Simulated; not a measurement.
# Nb, PBE: a self-consistent calculation at fixed positions

Program: an electronic-structure code (development build), plane waves with its own PAW datasets. The system is an isolated atom, molecule or cluster in a periodic box.

## Input

Lengths are in Å, energies in eV and positions fractional. Keys for the starting density, mixing and convergence are left out.

```yaml
crystal:
  lattice:
    - [9.647767, 0.0, 0.0]
    - [0.0, 9.318814, 0.0]
    - [0.0, 0.0, 10.202459]
  atoms:
    - { symbol: Nb, position: [0.139294, 0.222945, 0.128939] }
kpoints:
  mp_grid: { grid: [1, 1, 1], shift: [0.0, 0.0, 0.0] }
magnetization:
  spin_polarized: false
scf:
  occupations: { method: fermi_dirac }
  lower_state_search: "off"
hamiltonian:
  pseudopotentials: { kind: paw }
  xc: pbe
basis:
  ecutwfc: 420
```

## Result

- Free energy: -4543.3150 eV per cell, -4543.3150 eV per atom (its zero depends on the PAW datasets)
- Energy extrapolated to zero smearing: -4542.9646 eV per cell
- Valence electrons: 13
- k-points at the start of the run: 1
- Spin: not polarised

Electrons near each atom are the smooth valence density's integral over a sphere (radii in Å: Nb 1.40). The spheres may overlap, only waves up to 11 Å⁻¹ are summed, and the values aren't ionic charges.

| Atom | Electrons |
|---|---|
| Nb 1 | 10.81 |

Long-wave Fourier components of the smooth valence density, as its integral over the cell times exp(-iG·r), in electrons:

| h k l | d, Å | Re | Im |
|---|---|---|---|
| 0 0 1 | 10.203 | 8.30 | -8.72 |
| 1 0 0 | 9.648 | 7.65 | -9.17 |
| 0 1 0 | 9.319 | 2.01 | -11.7 |
| 1 0 1 | 7.010 | -1.27 | -11.1 |
| 1 0 -1 | 7.010 | 11.1 | -0.72 |
| 0 1 1 | 6.881 | -6.62 | -8.88 |
| 0 1 -1 | 6.881 | 9.20 | -6.17 |
| 1 1 0 | 6.703 | -7.12 | -8.37 |
| 1 -1 0 | 6.703 | 9.50 | 5.51 |
| 1 1 1 | 5.602 | -10.3 | -0.57 |
| 1 1 -1 | 5.602 | 1.08 | -10.2 |
| 1 -1 1 | 5.602 | 9.89 | -2.89 |
| 1 -1 -1 | 5.602 | 2.40 | 10.0 |
| 0 0 2 | 5.101 | -0.49 | -9.88 |

This state isn't known to be the ground state.
